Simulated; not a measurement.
# Lu2Si2Au2, BLYP: a self-consistent calculation at fixed positions

Program: an electronic-structure code (development build), plane waves with its own PAW datasets. The cell is a known structure type with other elements put in, at an estimated volume, with no exact symmetry. It was generated, and needn't be a real material.

## Input

Lengths are in Å, energies in eV and positions fractional. Keys for the starting density, mixing and convergence are left out.

```yaml
crystal:
  lattice:
    - [2.09454402, 3.61923648, -0.02578668]
    - [-2.10171292, 3.62337556, -0.03859043]
    - [0.02145736, -0.06228945, 7.07018413]
  atoms:
    - { symbol: Lu, position: [0.972244, 0.998104, 0.002314] }
    - { symbol: Lu, position: [0.951781, 0.039718, 0.411602] }
    - { symbol: Si, position: [0.365058, 0.318134, 0.294979] }
    - { symbol: Si, position: [0.331014, 0.447658, 0.707374] }
    - { symbol: Au, position: [0.630615, 0.738143, 0.259621] }
    - { symbol: Au, position: [0.610414, 0.657107, 0.817632] }
kpoints:
  mp_grid: { grid: [5, 5, 3], shift: [0.0, 0.0, 0.0] }
magnetization:
  spin_polarized: false
scf:
  occupations: { method: fermi_dirac, width: 0.1454 }
  lower_state_search: "off"
hamiltonian:
  pseudopotentials: { kind: paw }
  xc: blyp
basis:
  ecutwfc: 420
```

## Result

- Free energy: -57138.7796 eV per cell, -9523.1299 eV per atom (its zero depends on the PAW datasets)
- Energy extrapolated to zero smearing: -57138.6849 eV per cell
- Valence electrons: 96
- k-points at the start of the run: 38
- Spin: not polarised

Electrons near each atom are the smooth valence density's integral over a sphere (radii in Å: Lu 1.40, Si 1.40, Au 1.40). The spheres may overlap, only waves up to 11 Å⁻¹ are summed, and the values aren't ionic charges.

| Atom | Electrons |
|---|---|
| Lu 1 | 23.14 |
| Lu 2 | 23.56 |
| Si 3 | 4.40 |
| Si 4 | 4.47 |
| Au 5 | 18.56 |
| Au 6 | 18.47 |

Long-wave Fourier components of the smooth valence density, as the integral over the cell of the density times exp(-iG·r), in electrons:

| h k l | d, Å | Re | Im |
|---|---|---|---|
| 0 0 1 | 7.069 | 7.75 | -13.9 |
| 0 1 0 | 3.634 | 26.7 | 18.2 |
| 1 0 0 | 3.628 | 15.2 | 24.8 |
| 1 1 0 | 3.621 | 26.6 | -15.5 |
| 0 0 2 | 3.535 | 2.33 | 28.1 |
| 0 1 -1 | 3.251 | 1.09 | 23.7 |
| 1 1 -1 | 3.246 | -0.21 | -1.09 |
| 1 0 -1 | 3.232 | -4.80 | 11.2 |
| 1 0 1 | 3.223 | 5.04 | -7.44 |
| 0 1 1 | 3.213 | 0.63 | -7.52 |
| 1 1 1 | 3.200 | 5.14 | -4.52 |
| 1 1 -2 | 2.552 | 21.9 | 4.22 |
| 0 1 -2 | 2.552 | 30.8 | -25.0 |
| 1 0 -2 | 2.536 | 43.5 | -11.8 |

This state isn't known to be the ground state.
